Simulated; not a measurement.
# LaO6N3, PBE: a self-consistent calculation at fixed positions

Program: an electronic-structure code (development build), plane waves with its own PAW datasets. The cell is strained, with displaced atoms. It was generated, and needn't be a real material.

## Input

Lengths are in Å, energies in eV and positions fractional. Keys for the starting density, mixing and convergence are left out.

```yaml
crystal:
  lattice:
    - [5.447619, 3.143678, 1.398127]
    - [-5.446446, 3.139983, 1.401864]
    - [-0.002614, -6.283121, 1.398783]
  atoms:
    - { symbol: La, position: [0.284807, 0.277881, 0.267708] }
    - { symbol: O, position: [0.516816, 0.118858, 0.111971] }
    - { symbol: O, position: [0.16739, 0.576643, 0.171029] }
    - { symbol: O, position: [0.133208, 0.138039, 0.540322] }
    - { symbol: O, position: [0.617064, 0.859729, 0.86527] }
    - { symbol: O, position: [0.849504, 0.586165, 0.866606] }
    - { symbol: O, position: [0.831983, 0.843753, 0.58324] }
    - { symbol: "N", position: [0.436491, 0.899527, 0.899514] }
    - { symbol: "N", position: [0.876706, 0.419758, 0.864608] }
    - { symbol: "N", position: [0.871142, 0.883048, 0.400619] }
kpoints:
  mp_grid: { grid: [5, 5, 5], shift: [0.5, 0.0, 0.5] }
magnetization:
  spin_polarized: false
scf:
  occupations: { method: fermi_dirac, width: 0.0934 }
  lower_state_search: "off"
hamiltonian:
  pseudopotentials: { kind: paw }
  xc: pbe
total_charge: -1
basis:
  ecutwfc: 420
```

## Result

- Free energy: -10792.9929 eV per cell, -1079.2993 eV per atom (its zero depends on the PAW datasets)
- Energy extrapolated to zero smearing: -10792.9001 eV per cell
- Valence electrons: 63
- k-points at the start of the run: 63
- Spin: not polarised

Electrons near each atom are the smooth valence density's integral over a sphere (radii in Å: La 1.40, O 0.95, N 1.02). The spheres may overlap, only waves up to 11 Å⁻¹ are summed, and the values aren't ionic charges.

| Atom | Electrons |
|---|---|
| La 1 | 8.18 |
| O 2 | 6.31 |
| O 3 | 5.76 |
| O 4 | 6.12 |
| O 5 | 5.80 |
| O 6 | 6.22 |
| O 7 | 5.79 |
| N 8 | 6.27 |
| N 9 | 6.07 |
| N 10 | 5.89 |

Long-wave Fourier components of the smooth valence density, as its integral over the cell times exp(-iG·r), in electrons:

| h k l | d, Å | Re | Im |
|---|---|---|---|
| 1 -1 0 | 5.447 | 5.31 | 0.30 |
| 1 0 -1 | 5.444 | 5.44 | -0.29 |
| 0 1 -1 | 5.441 | 4.02 | 0.32 |
| 0 1 0 | 3.837 | 5.50 | 3.28 |
| 1 0 0 | 3.835 | 3.01 | 2.59 |
| 0 0 1 | 3.835 | 5.29 | 0.88 |
| 2 -1 -1 | 3.145 | -9.50 | -3.11 |
| 1 -2 1 | 3.143 | -9.28 | 3.03 |
| 1 1 -2 | 3.142 | -10.7 | 1.97 |
| 1 -1 -1 | 3.137 | -20.4 | 0.44 |
| 1 1 -1 | 3.135 | -21.5 | -0.27 |
| 1 -1 1 | 3.135 | -19.9 | -3.16 |
| 2 -2 0 | 2.724 | 14.3 | 2.34 |
| 2 0 -2 | 2.722 | 14.5 | -0.35 |

This state isn't known to be the ground state.
